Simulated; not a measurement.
# Ag, PBEsol: a self-consistent calculation at fixed positions

Program: an electronic-structure code (development build), plane waves with its own PAW datasets. The cell matches entry 1100136 of the Crystallography Open Database, at 0.988 times its volume per atom.

## Input

Lengths are in Å, energies in eV and positions fractional. Keys for the starting density, mixing and convergence are left out.

```yaml
crystal:
  lattice:
    - [0.0, 2.034265, 2.034265]
    - [2.034265, 0.0, 2.034265]
    - [2.034265, 2.034265, 0.0]
  atoms:
    - { symbol: Ag, position: [0.0, 0.0, 0.0] }
kpoints:
  mp_grid: { grid: [8, 8, 8], shift: [0.0, 0.0, 0.0] }
magnetization:
  spin_polarized: false
scf:
  occupations: { method: fermi_dirac }
  lower_state_search: "off"
hamiltonian:
  pseudopotentials: { kind: paw }
  xc: pbesol
basis:
  ecutwfc: 420
```

## Result

- Free energy: -7522.2223 eV per cell, -7522.2223 eV per atom (its zero depends on the PAW datasets)
- Energy extrapolated to zero smearing: -7522.2160 eV per cell
- Valence electrons: 19
- k-points at the start of the run: 29
- Spin: not polarised

Electrons near each atom are the smooth valence density's integral over a sphere (radii in Å: Ag 1.40). The spheres may overlap, only waves up to 11 Å⁻¹ are summed, and the values aren't ionic charges.

| Atom | Electrons |
|---|---|
| Ag 1 | 18.13 |

Long-wave Fourier components of the smooth valence density, as its integral over the cell times exp(-iG·r), in electrons:

| h k l | d, Å | Re | Im |
|---|---|---|---|
| 0 0 1 | 2.349 | 10.1 | 0.00 |
| 0 1 0 | 2.349 | 10.1 | 0.00 |
| 1 0 0 | 2.349 | 10.1 | 0.00 |
| 1 1 1 | 2.349 | 10.1 | 0.00 |
| 0 1 1 | 2.034 | 8.54 | 0.00 |
| 1 0 1 | 2.034 | 8.54 | 0.00 |
| 1 1 0 | 2.034 | 8.54 | 0.00 |
| 0 1 -1 | 1.438 | 4.58 | 0.00 |
| 1 0 -1 | 1.438 | 4.58 | 0.00 |
| 1 1 2 | 1.438 | 4.58 | 0.00 |
| 1 2 1 | 1.438 | 4.58 | 0.00 |
| 1 -1 0 | 1.438 | 4.58 | 0.00 |
| 2 1 1 | 1.438 | 4.58 | 0.00 |
| 0 1 2 | 1.227 | 2.90 | 0.00 |

This state isn't known to be the ground state.
